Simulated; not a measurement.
# NaBr6YCs2, Hartree-Fock: a self-consistent calculation at fixed positions

Program: an electronic-structure code (development build), plane waves with its own PAW datasets. The cell matches entry 4344488 of the Crystallography Open Database, at 1.005 times its volume per atom.

## Input

Lengths are in Å, energies in eV and positions fractional. Keys for the starting density, mixing and convergence are left out.

```yaml
crystal:
  lattice:
    - [0.0, 5.662372, 5.662372]
    - [5.662372, 0.0, 5.662372]
    - [5.662372, 5.662372, 0.0]
  atoms:
    - { symbol: Na, position: [0.5, 0.5, 0.5] }
    - { symbol: Br, position: [0.7554, 0.2446, 0.2446] }
    - { symbol: Br, position: [0.2446, 0.7554, 0.2446] }
    - { symbol: Br, position: [0.2446, 0.7554, 0.7554] }
    - { symbol: Br, position: [0.7554, 0.2446, 0.7554] }
    - { symbol: Br, position: [0.2446, 0.2446, 0.7554] }
    - { symbol: Br, position: [0.7554, 0.7554, 0.2446] }
    - { symbol: "Y", position: [0.0, 0.0, 0.0] }
    - { symbol: Cs, position: [0.25, 0.25, 0.25] }
    - { symbol: Cs, position: [0.75, 0.75, 0.75] }
kpoints:
  mp_grid: { grid: [2, 2, 2], shift: [0, 0, 0] }
magnetization:
  spin_polarized: false
scf:
  occupations: { method: fermi_dirac }
hamiltonian:
  pseudopotentials: { kind: paw }
  xc: hf
basis:
  ecutwfc: 420
```

## Result

The hybrid ran on the mesh above. Its free energy and density were then corrected to a 3×3×3 mesh, by adding the change that a PBE run showed between the two meshes.

- Free energy: -32979.2909 eV per cell, -3297.9291 eV per atom (its zero depends on the PAW datasets)
- Valence electrons: 80
- k-points at the start of the run: 3
- Spin: not polarised

Electrons near each atom are the smooth valence density's integral over a sphere (radii in Å: Na 1.40, Br 1.40, Y 1.40, Cs 1.40). The spheres may overlap, only waves up to 11 Å⁻¹ are summed, and the values aren't ionic charges.

| Atom | Electrons |
|---|---|
| Na 1 | 8.23 |
| Br 2 | 6.20 |
| Br 3 | 6.20 |
| Br 4 | 6.20 |
| Br 5 | 6.20 |
| Br 6 | 6.20 |
| Br 7 | 6.20 |
| Y 8 | 8.60 |
| Cs 9 | 6.64 |
| Cs 10 | 6.64 |

Long-wave Fourier components of the smooth valence density, as its integral over the cell times exp(-iG·r), in electrons:

| h k l | d, Å | Re | Im |
|---|---|---|---|
| 1 1 1 | 6.538 | 1.83 | 0.00 |
| 0 0 1 | 6.538 | 1.83 | 0.00 |
| 0 1 0 | 6.538 | 1.83 | 0.00 |
| 1 0 0 | 6.538 | 1.83 | 0.00 |
| 0 1 1 | 5.662 | 14.8 | 0.00 |
| 1 0 1 | 5.662 | 14.8 | 0.00 |
| 1 1 0 | 5.662 | 14.8 | 0.00 |
| 1 1 2 | 4.004 | 14.4 | 0.00 |
| 1 -1 0 | 4.004 | 14.4 | 0.00 |
| 1 2 1 | 4.004 | 14.4 | 0.00 |
| 2 1 1 | 4.004 | 14.4 | 0.00 |
| 0 1 -1 | 4.004 | 14.4 | 0.00 |
| 1 0 -1 | 4.004 | 14.4 | 0.00 |
| 0 2 1 | 3.414 | -1.41 | 0.00 |

This state isn't known to be the ground state.
